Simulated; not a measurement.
# Li4Rh4Sn16, a composed functional: a self-consistent calculation at fixed positions

Program: an electronic-structure code (development build), plane waves with its own PAW datasets. The cell is strained, with displaced atoms. It was generated, and needn't be a real material.

## Input

Lengths are in Å, energies in eV and positions fractional. Keys for the starting density, mixing and convergence are left out.

```yaml
crystal:
  lattice:
    - [-3.105245, 3.26751, 5.617718]
    - [6.374622, 0.096945, 0.038945]
    - [3.299135, 9.96631, -5.600263]
  atoms:
    - { symbol: Li, position: [0.016902, 0.032075, 0.981433] }
    - { symbol: Li, position: [0.475769, 0.950668, 0.504764] }
    - { symbol: Li, position: [0.241556, 0.501309, 0.264261] }
    - { symbol: Li, position: [0.728449, 0.467049, 0.756412] }
    - { symbol: Rh, position: [0.382264, 0.248682, 0.894312] }
    - { symbol: Rh, position: [0.853409, 0.2107, 0.36656] }
    - { symbol: Rh, position: [0.145654, 0.753121, 0.63403] }
    - { symbol: Rh, position: [0.57475, 0.706377, 0.148857] }
    - { symbol: Sn, position: [0.224592, 0.518474, 0.491384] }
    - { symbol: Sn, position: [0.704432, 0.44587, 0.968743] }
    - { symbol: Sn, position: [0.144778, 0.051917, 0.3924] }
    - { symbol: Sn, position: [0.639916, 0.973929, 0.917866] }
    - { symbol: Sn, position: [0.356107, 0.2136, 0.645712] }
    - { symbol: Sn, position: [0.898107, 0.195846, 0.137259] }
    - { symbol: Sn, position: [0.462628, 0.711219, 0.715963] }
    - { symbol: Sn, position: [0.930544, 0.648806, 0.220472] }
    - { symbol: Sn, position: [0.057068, 0.334875, 0.742791] }
    - { symbol: Sn, position: [0.564035, 0.323945, 0.258464] }
    - { symbol: Sn, position: [0.119489, 0.82411, 0.846782] }
    - { symbol: Sn, position: [0.58602, 0.776238, 0.361009] }
    - { symbol: Sn, position: [0.342586, 0.939734, 0.11802] }
    - { symbol: Sn, position: [0.844255, 0.969921, 0.616068] }
    - { symbol: Sn, position: [0.229496, 0.399029, 0.020158] }
    - { symbol: Sn, position: [0.798936, 0.494045, 0.49492] }
kpoints:
  mp_grid: { grid: [3, 3, 2], shift: [0.5, 0.5, 0.5] }
magnetization:
  spin_polarized: false
scf:
  occupations: { method: fermi_dirac }
  lower_state_search: "off"
hamiltonian:
  pseudopotentials: { kind: paw }
  xc: { exchange: { rpw86: 0.13, pbe: 0.87 }, correlation: pbe }
basis:
  ecutwfc: 420
```

## Result

- Free energy: -122943.9919 eV per cell, -5122.6663 eV per atom (its zero depends on the PAW datasets)
- Energy extrapolated to zero smearing: -122943.8571 eV per cell
- Valence electrons: 304
- k-points at the start of the run: 9
- Spin: not polarised

Electrons near each atom are the smooth valence density's integral over a sphere (radii in Å: Li 1.40, Rh 1.40, Sn 1.40). The spheres may overlap, only waves up to 11 Å⁻¹ are summed, and the values aren't ionic charges.

| Atom | Electrons |
|---|---|
| Li 1 | 3.23 |
| Li 2 | 3.14 |
| Li 3 | 3.15 |
| Li 4 | 2.92 |
| Rh 5 | 16.57 |
| Rh 6 | 16.45 |
| Rh 7 | 16.57 |
| Rh 8 | 16.52 |
| Sn 9 | 12.45 |
| Sn 10 | 12.47 |
| Sn 11 | 12.27 |
| Sn 12 | 12.24 |
| Sn 13 | 12.38 |
| Sn 14 | 12.43 |
| Sn 15 | 12.47 |
| Sn 16 | 12.43 |
| Sn 17 | 12.46 |
| Sn 18 | 12.58 |
| Sn 19 | 12.29 |
| Sn 20 | 12.42 |
| Sn 21 | 12.34 |
| Sn 22 | 12.30 |
| Sn 23 | 12.46 |
| Sn 24 | 12.25 |

Long-wave Fourier components of the smooth valence density, as its integral over the cell times exp(-iG·r), in electrons:

| h k l | d, Å | Re | Im |
|---|---|---|---|
| 0 0 1 | 11.396 | -0.71 | -3.65 |
| 1 0 0 | 6.538 | -2.96 | -6.71 |
| 1 0 1 | 5.710 | 10.8 | 5.31 |
| 0 0 2 | 5.698 | -3.55 | -6.20 |
| 0 1 1 | 5.641 | -1.98 | -5.88 |
| 1 0 -1 | 5.633 | -62.9 | -5.08 |
| 0 1 0 | 5.575 | -6.04 | -5.72 |
| 1 -1 -1 | 5.518 | -1.15 | -8.99 |
| 1 -1 0 | 5.491 | 0.56 | 8.65 |
| 0 1 2 | 4.659 | 24.8 | -9.02 |
| 1 -1 -2 | 4.568 | -8.67 | -4.08 |
| 0 1 -1 | 4.549 | 4.94 | -15.9 |
| 1 -1 1 | 4.522 | 14.9 | -6.77 |
| 1 0 2 | 4.330 | -11.3 | -5.71 |

This state isn't known to be the ground state.
